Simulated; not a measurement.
# Ge6MnCe2, r2SCAN +U: a self-consistent calculation at fixed positions

Program: an electronic-structure code (development build), plane waves with its own PAW datasets. The cell is a known structure type with other elements put in, at an estimated volume. It was generated, and needn't be a real material.

## Input

Lengths are in Å, energies in eV and positions fractional. Keys for the starting density, mixing and convergence are left out.

```yaml
crystal:
  lattice:
    - [-4.05383068, 0.0, 0.0]
    - [0.0, -4.19268511, 0.0]
    - [0.0, 2.09634256, 10.71287209]
  atoms:
    - { symbol: Ge, position: [0.5, 0.126, 0.252] }
    - { symbol: Ge, position: [0.5, 0.554, 0.108] }
    - { symbol: Mn, position: [0.5, 0.233, 0.466], spin: 4.5 }
    - { symbol: Ge, position: [0.0, 0.28, 0.56] }
    - { symbol: Ge, position: [0.5, 0.897, 0.794] }
    - { symbol: Ce, position: [0.0, 0.0, 0.0], spin: 1.0 }
    - { symbol: Ge, position: [0.0, 0.392, 0.784] }
    - { symbol: Ce, position: [0.0, 0.667, 0.334], spin: 1.0 }
    - { symbol: Ge, position: [0.5, 0.782, 0.564] }
kpoints:
  mp_grid: { grid: [5, 5, 2], shift: [0.5, 0.5, 0.5] }
magnetization:
  spin_polarized: true
scf:
  occupations: { method: fermi_dirac }
hamiltonian:
  pseudopotentials: { kind: paw }
  xc: r2scan
  hubbard:
    projectors: atomic
    sites:
      - { species: Ce, l: f, u_eff: 2.2 }
      - { species: Mn, l: d, u_eff: 6.45 }
basis:
  ecutwfc: 500
```

## Result

- Free energy: -42899.8463 eV per cell, -4766.6496 eV per atom (its zero depends on the PAW datasets)
- Energy extrapolated to zero smearing: -42899.8095 eV per cell
- Valence electrons: 123
- k-points at the start of the run: 15
- Spin: collinear
- Total spin moment of the cell: about 5.9 μB

Electrons near each atom are the smooth valence density's integral over a sphere (radii in Å: Ge 1.40, Mn 1.40, Ce 1.40). The spheres may overlap, only waves up to 11 Å⁻¹ are summed, and the values aren't ionic charges. The spin moments are the program's own, from other spheres that don't overlap.

| Atom | Electrons | Spin moment, μB |
|---|---|---|
| Ge 1 | 13.28 | -0.04 |
| Ge 2 | 13.04 | 0.02 |
| Mn 3 | 15.01 | 3.36 |
| Ge 4 | 13.33 | -0.08 |
| Ge 5 | 12.88 | 0.01 |
| Ce 6 | 9.38 | 1.00 |
| Ge 7 | 12.86 | 0.02 |
| Ce 8 | 9.49 | 1.01 |
| Ge 9 | 13.21 | -0.07 |

Long-wave Fourier components of the smooth valence density, as its integral over the cell times exp(-iG·r), in electrons:

| h k l | d, Å | Re | Im |
|---|---|---|---|
| 0 0 1 | 10.713 | -16.8 | 1.88 |
| 0 0 2 | 5.356 | 2.55 | -4.38 |
| 0 1 0 | 4.115 | 2.37 | -10.6 |
| 0 1 -1 | 4.115 | 2.38 | 10.6 |
| 1 0 0 | 4.054 | -20.8 | 0.00 |
| 1 0 1 | 3.792 | 5.49 | 14.6 |
| 1 0 -1 | 3.792 | 5.49 | -14.6 |
| 0 1 1 | 3.616 | -4.48 | 13.2 |
| 0 1 -2 | 3.616 | -4.48 | -13.2 |
| 0 0 3 | 3.571 | -24.3 | -1.84 |
| 1 0 2 | 3.232 | 0.36 | 8.78 |
| 1 0 -2 | 3.232 | 0.36 | -8.78 |
| 0 1 2 | 2.997 | 2.09 | 4.90 |
| 0 1 -3 | 2.997 | 2.09 | -4.90 |

This state isn't known to be the ground state. An open f shell has many self-consistent states, and a run often ends in a higher one.
